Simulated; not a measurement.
# Sc8Ru6In2, r2SCAN: a self-consistent calculation at fixed positions

Program: an electronic-structure code (development build), plane waves with its own PAW datasets. The cell is a stack of two films. It was generated, and needn't be a real material.

## Input

Lengths are in Å, energies in eV and positions fractional. Keys for the starting density, mixing and convergence are left out.

```yaml
crystal:
  lattice:
    - [3.33566, -0.019943, 0.008106]
    - [-0.019943, 3.366941, 0.013441]
    - [0.068662, 0.113859, 28.508611]
  atoms:
    - { symbol: Sc, position: [0.702851, 0.039787, 0.08512] }
    - { symbol: Sc, position: [0.702546, 0.030852, 0.19606] }
    - { symbol: Sc, position: [0.705469, 0.033514, 0.308619] }
    - { symbol: Sc, position: [0.698071, 0.059852, 0.420653] }
    - { symbol: Ru, position: [0.19956, 0.54483, 0.028666] }
    - { symbol: Ru, position: [0.188056, 0.531977, 0.141714] }
    - { symbol: Ru, position: [0.19796, 0.540953, 0.252478] }
    - { symbol: Ru, position: [0.181569, 0.554321, 0.366064] }
    - { symbol: In, position: [0.869613, 0.402182, 0.503199] }
    - { symbol: In, position: [0.885267, 0.399458, 0.767046] }
    - { symbol: Ru, position: [0.876874, 0.390654, 0.636328] }
    - { symbol: Ru, position: [0.868974, 0.399931, 0.899284] }
    - { symbol: Sc, position: [0.377243, 0.915878, 0.692693] }
    - { symbol: Sc, position: [0.364626, 0.906342, 0.954921] }
    - { symbol: Sc, position: [0.36121, 0.911036, 0.578253] }
    - { symbol: Sc, position: [0.377692, 0.893413, 0.842337] }
kpoints:
  mp_grid: { grid: [5, 5, 1], shift: [0.0, 0.0, 0.0] }
magnetization:
  spin_polarized: false
scf:
  occupations: { method: fermi_dirac }
  lower_state_search: "off"
hamiltonian:
  pseudopotentials: { kind: paw }
  xc: r2scan
basis:
  ecutwfc: 500
```

## Result

- Free energy: -63699.2503 eV per cell, -3981.2031 eV per atom (its zero depends on the PAW datasets)
- Energy extrapolated to zero smearing: -63699.0345 eV per cell
- Valence electrons: 210
- k-points at the start of the run: 13
- Spin: not polarised

Electrons near each atom are the smooth valence density's integral over a sphere (radii in Å: Sc 1.40, Ru 1.40, In 1.40). The spheres may overlap, only waves up to 11 Å⁻¹ are summed, and the values aren't ionic charges.

| Atom | Electrons |
|---|---|
| Sc 1 | 9.60 |
| Sc 2 | 9.66 |
| Sc 3 | 9.62 |
| Sc 4 | 9.57 |
| Ru 5 | 15.01 |
| Ru 6 | 15.07 |
| Ru 7 | 15.06 |
| Ru 8 | 15.07 |
| In 9 | 11.54 |
| In 10 | 11.51 |
| Ru 11 | 15.02 |
| Ru 12 | 15.05 |
| Sc 13 | 9.50 |
| Sc 14 | 9.63 |
| Sc 15 | 9.47 |
| Sc 16 | 9.49 |

Long-wave Fourier components of the smooth valence density, as its integral over the cell times exp(-iG·r), in electrons:

| h k l | d, Å | Re | Im |
|---|---|---|---|
| 0 0 1 | 28.508 | 8.20 | -12.2 |
| 0 0 2 | 14.254 | -5.91 | -3.49 |
| 0 0 3 | 9.503 | 8.56 | 7.85 |
| 0 0 4 | 7.127 | -17.2 | 1.79 |
| 0 0 5 | 5.702 | -1.58 | -3.84 |
| 0 0 6 | 4.751 | -2.52 | -5.29 |
| 0 0 7 | 4.072 | -10.2 | -4.15 |
| 0 0 8 | 3.563 | 19.1 | -18.0 |
| 0 1 0 | 3.367 | -22.0 | -3.22 |
| 0 1 1 | 3.347 | 3.07 | 12.8 |
| 0 1 -1 | 3.340 | -11.1 | 3.11 |
| 1 0 0 | 3.336 | 15.0 | -6.50 |
| 1 0 1 | 3.315 | -13.8 | -15.4 |
| 1 0 -1 | 3.311 | 8.55 | -14.6 |

This state isn't known to be the ground state.
